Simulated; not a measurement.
# Fe2O2Cl2, r2SCAN +U: a self-consistent calculation at fixed positions

Program: an electronic-structure code (development build), plane waves with its own PAW datasets. The cell matches entry 9009191 of the Crystallography Open Database, at 1.035 times its volume per atom.

## Input

Lengths are in Å, energies in eV and positions fractional. Keys for the starting density, mixing and convergence are left out.

```yaml
crystal:
  lattice:
    - [3.79284071, 0.0, 0.0]
    - [0.0, 3.33769983, 0.0]
    - [0.0, 0.0, 7.73739505]
  atoms:
    - { symbol: Fe, position: [0.0, 0.5, 0.097], spin: -4.0 }
    - { symbol: Fe, position: [0.5, 0.0, 0.903], spin: -4.0 }
    - { symbol: O, position: [0.0, 0.0, 0.917], spin: 0.6 }
    - { symbol: O, position: [0.5, 0.5, 0.083], spin: 0.6 }
    - { symbol: Cl, position: [0.0, 0.0, 0.305], spin: 0.6 }
    - { symbol: Cl, position: [0.5, 0.5, 0.695], spin: 0.6 }
kpoints:
  mp_grid: { grid: [5, 5, 3], shift: [0.0, 0.0, 0.0] }
magnetization:
  spin_polarized: true
scf:
  occupations: { method: fermi_dirac }
  lower_state_search: "off"
hamiltonian:
  pseudopotentials: { kind: paw }
  xc: r2scan
  hubbard:
    projectors: all-electron-ortho-atomic
    sites: [{ species: Fe, l: d, u_eff: 4.49 }]
basis:
  ecutwfc: 500
```

## Result

- Free energy: -12275.1271 eV per cell, -2045.8545 eV per atom (its zero depends on the PAW datasets)
- Valence electrons: 58
- Spin: collinear
- Total spin moment of the cell: about -10.0 μB

Electrons near each atom are the smooth valence density's integral over a sphere (radii in Å: Fe 1.40, O 0.95, Cl 1.28). The spheres may overlap, only waves up to 11 Å⁻¹ are summed, and the values aren't ionic charges. The spin moments are the program's own, from other spheres that don't overlap.

| Atom | Electrons | Spin moment, μB |
|---|---|---|
| Fe 1 | 15.75 | -3.91 |
| Fe 2 | 15.75 | -3.91 |
| O 3 | 5.81 | -0.38 |
| O 4 | 5.81 | -0.38 |
| Cl 5 | 6.31 | -0.21 |
| Cl 6 | 6.31 | -0.21 |

Long-wave Fourier components of the smooth valence density, as its integral over the cell times exp(-iG·r), in electrons:

| h k l | d, Å | Re | Im |
|---|---|---|---|
| 0 0 1 | 7.737 | 30.0 | 0.00 |
| 0 0 2 | 3.869 | 6.49 | 0.00 |
| 1 0 1 | 3.406 | 0.00 | -16.4 |
| 1 0 -1 | 3.406 | 0.00 | 16.4 |
| 0 1 1 | 3.065 | 0.00 | 10.5 |
| 0 1 -1 | 3.065 | 0.00 | -10.5 |
| 1 0 2 | 2.708 | 0.00 | -8.77 |
| 1 0 -2 | 2.708 | 0.00 | 8.77 |
| 0 0 3 | 2.579 | -0.51 | 0.00 |
| 0 1 2 | 2.527 | 0.00 | 29.0 |
| 0 1 -2 | 2.527 | 0.00 | -29.0 |
| 1 1 0 | 2.506 | -6.83 | 0.00 |
| 1 -1 0 | 2.506 | -6.83 | 0.00 |
| 1 1 1 | 2.384 | -10.7 | 0.00 |

This state isn't known to be the ground state.
